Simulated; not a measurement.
# Sr2O20Ge2Te2Re2Ag2, a composed functional: a self-consistent calculation at fixed positions

Program: an electronic-structure code (development build), plane waves with its own PAW datasets. The cell is a stack of two films. It was generated, and needn't be a real material.

## Input

Lengths are in Å, energies in eV and positions fractional. Keys for the starting density, mixing and convergence are left out.

```yaml
crystal:
  lattice:
    - [5.217612, -0.209986, -0.061688]
    - [-0.203394, 4.914707, -0.01886]
    - [-0.175371, -0.055355, 15.478638]
  atoms:
    - { symbol: Sr, position: [0.920757, 0.987186, 0.1449] }
    - { symbol: Sr, position: [0.898308, 0.479738, 0.416064] }
    - { symbol: O, position: [0.233148, 0.193981, 0.034294] }
    - { symbol: O, position: [0.238612, 0.674772, 0.311354] }
    - { symbol: O, position: [0.237764, 0.17571, 0.247436] }
    - { symbol: O, position: [0.236368, 0.674689, 0.519672] }
    - { symbol: O, position: [0.232889, 0.619315, 0.143263] }
    - { symbol: O, position: [0.256788, 0.108469, 0.421639] }
    - { symbol: O, position: [0.620026, 0.786326, 0.037987] }
    - { symbol: O, position: [0.61389, 0.294699, 0.309954] }
    - { symbol: O, position: [0.627097, 0.824225, 0.252505] }
    - { symbol: O, position: [0.611398, 0.313339, 0.515792] }
    - { symbol: O, position: [0.630154, 0.377924, 0.140545] }
    - { symbol: O, position: [0.627137, 0.859956, 0.4089] }
    - { symbol: Ge, position: [0.418224, 0.488518, 0.033539] }
    - { symbol: Ge, position: [0.429388, 0.986218, 0.329986] }
    - { symbol: Te, position: [0.436267, 0.490819, 0.228455] }
    - { symbol: Te, position: [0.435916, 0.967455, 0.507557] }
    - { symbol: Re, position: [0.134058, 0.597811, 0.62048] }
    - { symbol: Re, position: [0.136638, 0.094226, 0.819185] }
    - { symbol: Ag, position: [0.595041, 0.602956, 0.824763] }
    - { symbol: Ag, position: [0.640923, 0.102193, 0.626131] }
    - { symbol: O, position: [0.912692, 0.70982, 0.685278] }
    - { symbol: O, position: [0.24789, 0.331641, 0.890339] }
    - { symbol: O, position: [0.371525, 0.436701, 0.683503] }
    - { symbol: O, position: [0.002538, 0.899791, 0.893178] }
    - { symbol: O, position: [0.358414, 0.985368, 0.751172] }
    - { symbol: O, position: [0.496181, 0.846391, 0.951284] }
    - { symbol: O, position: [0.899312, 0.236869, 0.752299] }
    - { symbol: O, position: [0.7538, 0.323954, 0.943001] }
kpoints:
  mp_grid: { grid: [4, 4, 2], shift: [0.0, 0.5, 0.5] }
magnetization:
  spin_polarized: false
scf:
  occupations: { method: cold, width: 0.0639 }
  lower_state_search: "off"
hamiltonian:
  pseudopotentials: { kind: paw }
  xc: { exchange: { b88: 0.58, rpw86: 0.42 }, correlation: vwn5 }
basis:
  ecutwfc: 420
```

## Result

- Free energy: -78977.9799 eV per cell, -2632.5993 eV per atom (its zero depends on the PAW datasets)
- Energy extrapolated to zero smearing: -78977.9759 eV per cell
- Valence electrons: 268
- k-points at the start of the run: 16
- Spin: not polarised

Electrons near each atom are the smooth valence density's integral over a sphere (radii in Å: Sr 1.40, O 0.95, Ge 1.40, Te 1.40, Re 1.40, Ag 1.40). The spheres may overlap, only waves up to 11 Å⁻¹ are summed, and the values aren't ionic charges.

| Atom | Electrons |
|---|---|
| Sr 1 | 8.11 |
| Sr 2 | 8.19 |
| O 3 | 5.68 |
| O 4 | 5.92 |
| O 5 | 5.96 |
| O 6 | 6.22 |
| O 7 | 5.85 |
| O 8 | 5.96 |
| O 9 | 5.74 |
| O 10 | 6.00 |
| O 11 | 5.95 |
| O 12 | 5.88 |
| O 13 | 5.87 |
| O 14 | 5.93 |
| Ge 15 | 14.20 |
| Ge 16 | 15.80 |
| Te 17 | 16.10 |
| Te 18 | 16.14 |
| Re 19 | 15.30 |
| Re 20 | 16.25 |
| Ag 21 | 17.77 |
| Ag 22 | 18.46 |
| O 23 | 5.83 |
| O 24 | 5.88 |
| O 25 | 5.69 |
| O 26 | 5.88 |
| O 27 | 5.87 |
| O 28 | 5.49 |
| O 29 | 5.76 |
| O 30 | 5.30 |

Long-wave Fourier components of the smooth valence density, as its integral over the cell times exp(-iG·r), in electrons:

| h k l | d, Å | Re | Im |
|---|---|---|---|
| 0 0 1 | 15.475 | -9.58 | 5.60 |
| 0 0 2 | 7.737 | -14.3 | 2.32 |
| 1 0 0 | 5.203 | -59.9 | -21.1 |
| 0 0 3 | 5.158 | -1.20 | 12.4 |
| 1 0 -1 | 4.968 | 15.1 | -22.9 |
| 0 1 0 | 4.902 | 1.07 | -1.88 |
| 1 0 1 | 4.897 | -4.53 | 22.6 |
| 0 1 -1 | 4.686 | -25.1 | -6.06 |
| 0 1 1 | 4.662 | -19.0 | 1.61 |
| 1 0 -2 | 4.366 | -8.43 | 4.17 |
| 1 0 2 | 4.271 | -2.05 | -1.94 |
| 0 1 -2 | 4.158 | 5.91 | -12.4 |
| 0 1 2 | 4.125 | 1.51 | 16.3 |
| 0 0 4 | 3.869 | -2.63 | -16.9 |

This state isn't known to be the ground state.
